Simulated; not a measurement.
# Ni2S4, RPBE: a self-consistent calculation at fixed positions

Program: an electronic-structure code (development build), plane waves with its own PAW datasets. The cell is a known structure type with other elements put in, at an estimated volume. It was generated, and needn't be a real material.

## Input

Lengths are in Å, energies in eV and positions fractional. Keys for the starting density, mixing and convergence are left out.

```yaml
crystal:
  lattice:
    - [1.675911, 2.902761, 0.0]
    - [-3.351822, 5.805522, 0.0]
    - [0.0, 0.0, 5.416617]
  atoms:
    - { symbol: Ni, position: [0.0, 0.0, 0.0] }
    - { symbol: Ni, position: [0.0, 0.5, 0.0] }
    - { symbol: S, position: [0.3333, 0.1667, 0.25] }
    - { symbol: S, position: [0.3333, 0.6667, 0.25] }
    - { symbol: S, position: [0.6667, 0.3333, 0.75] }
    - { symbol: S, position: [0.6667, 0.8333, 0.75] }
kpoints:
  mp_grid: { grid: [6, 3, 4], shift: [0.0, 0.5, 0.5] }
magnetization:
  spin_polarized: true
  magnetic_field: 5.08
scf:
  occupations: { method: fermi_dirac, width: 0.0894 }
hamiltonian:
  pseudopotentials: { kind: paw }
  xc: rpbe
basis:
  ecutwfc: 420
```

## Result

- Free energy: -15312.1845 eV per cell, -2552.0307 eV per atom (its zero depends on the PAW datasets)
- Energy extrapolated to zero smearing: -15312.1394 eV per cell
- Valence electrons: 60
- k-points at the start of the run: 36 (the crystal's symmetry wasn't imposed)
- Spin: collinear, with every site's spin moment under 0.01 μB

Electrons near each atom are the smooth valence density's integral over a sphere (radii in Å: Ni 1.38, S 1.32). The spheres may overlap, only waves up to 11 Å⁻¹ are summed, and the values aren't ionic charges.

| Atom | Electrons |
|---|---|
| Ni 1 | 17.76 |
| Ni 2 | 17.76 |
| S 3 | 5.17 |
| S 4 | 5.17 |
| S 5 | 5.17 |
| S 6 | 5.17 |

Long-wave Fourier components of the smooth valence density, as the integral over the cell of the density times exp(-iG·r), in electrons:

| h k l | d, Å | Re | Im |
|---|---|---|---|
| 0 0 1 | 5.417 | 32.5 | 0.00 |
| 0 2 0 | 2.903 | 21.8 | 0.00 |
| 1 0 0 | 2.903 | 21.8 | 0.00 |
| 1 2 0 | 2.903 | 21.8 | 0.00 |
| 0 0 2 | 2.708 | 17.3 | 0.00 |
| 0 2 1 | 2.558 | 18.4 | 0.00 |
| 0 2 -1 | 2.558 | 31.2 | 0.00 |
| 1 0 1 | 2.558 | 18.4 | 0.00 |
| 1 0 -1 | 2.558 | 31.2 | 0.00 |
| 1 2 1 | 2.558 | 31.2 | 0.00 |
| 1 2 -1 | 2.558 | 18.4 | 0.00 |
| 0 2 2 | 1.980 | 22.2 | 0.00 |
| 0 2 -2 | 1.980 | 22.1 | 0.00 |
| 1 0 2 | 1.980 | 22.2 | 0.00 |

This state isn't known to be the ground state.
